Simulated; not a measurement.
# Gd2Ge2Cd2S8, a composed functional: a self-consistent calculation at fixed positions

Program: an electronic-structure code (development build), plane waves with its own PAW datasets. The cell is a known structure type with other elements put in, at an estimated volume. It was generated, and needn't be a real material.

## Input

Lengths are in Å, energies in eV and positions fractional. Keys for the starting density, mixing and convergence are left out.

```yaml
crystal:
  lattice:
    - [-10.17895, 0.0, 0.0]
    - [0.0, -5.044689, 3.188211]
    - [0.0, 5.044689, 3.188211]
  atoms:
    - { symbol: Gd, position: [0.0, 0.0, 0.0] }
    - { symbol: Gd, position: [0.5, 0.0, 0.0] }
    - { symbol: Ge, position: [0.75, 0.72854, 0.29418] }
    - { symbol: Ge, position: [0.25, 0.29418, 0.72854] }
    - { symbol: Cd, position: [0.75, 0.38368, 0.72398] }
    - { symbol: Cd, position: [0.25, 0.72398, 0.38368] }
    - { symbol: S, position: [0.92186, 0.52966, 0.07354] }
    - { symbol: S, position: [0.07814, 0.07354, 0.52966] }
    - { symbol: S, position: [0.57814, 0.52966, 0.07354] }
    - { symbol: S, position: [0.42186, 0.07354, 0.52966] }
    - { symbol: S, position: [0.75, 0.09744, 0.28736] }
    - { symbol: S, position: [0.25, 0.28736, 0.09744] }
    - { symbol: S, position: [0.75, 0.80899, 0.68521] }
    - { symbol: S, position: [0.25, 0.68521, 0.80899] }
kpoints:
  mp_grid: { grid: [2, 4, 4], shift: [0.5, 0.5, 0.5] }
magnetization:
  spin_polarized: false
scf:
  occupations: { method: fermi_dirac }
  lower_state_search: "off"
hamiltonian:
  pseudopotentials: { kind: paw }
  xc: { exchange: { rpw86: 0.49, rpbe: 0.51 }, correlation: lda }
basis:
  ecutwfc: 420
```

## Result

- Free energy: -51676.8923 eV per cell, -3691.2066 eV per atom (its zero depends on the PAW datasets)
- Energy extrapolated to zero smearing: -51676.4845 eV per cell
- Valence electrons: 152
- k-points at the start of the run: 6
- Spin: not polarised

Electrons near each atom are the smooth valence density's integral over a sphere (radii in Å: Gd 1.40, Ge 1.40, Cd 1.40, S 1.32). The spheres may overlap, only waves up to 11 Å⁻¹ are summed, and the values aren't ionic charges.

| Atom | Electrons |
|---|---|
| Gd 1 | 15.78 |
| Gd 2 | 15.78 |
| Ge 3 | 13.52 |
| Ge 4 | 13.52 |
| Cd 5 | 18.79 |
| Cd 6 | 18.79 |
| S 7 | 5.46 |
| S 8 | 5.46 |
| S 9 | 5.46 |
| S 10 | 5.46 |
| S 11 | 5.53 |
| S 12 | 5.53 |
| S 13 | 5.50 |
| S 14 | 5.50 |

Long-wave Fourier components of the smooth valence density, as its integral over the cell times exp(-iG·r), in electrons:

| h k l | d, Å | Re | Im |
|---|---|---|---|
| 0 0 1 | 5.390 | 10.5 | 4.82 |
| 0 1 0 | 5.390 | 10.5 | 4.82 |
| 2 0 0 | 5.090 | -37.3 | 0.00 |
| 0 1 -1 | 5.045 | -19.1 | 0.00 |
| 1 0 1 | 4.763 | -0.47 | 7.95 |
| 1 0 -1 | 4.763 | 0.47 | 7.95 |
| 1 1 0 | 4.763 | 0.47 | -7.95 |
| 1 -1 0 | 4.763 | -0.47 | -7.95 |
| 1 1 -1 | 4.520 | -18.3 | 0.00 |
| 1 -1 1 | 4.520 | 18.3 | 0.00 |
| 2 0 1 | 3.700 | 40.4 | -7.32 |
| 2 0 -1 | 3.700 | 40.4 | 7.32 |
| 2 1 0 | 3.700 | 40.4 | -7.32 |
| 2 -1 0 | 3.700 | 40.4 | 7.32 |

A later search on this cell and these settings reached a state 31 meV per atom lower, so the state above isn't the ground state.
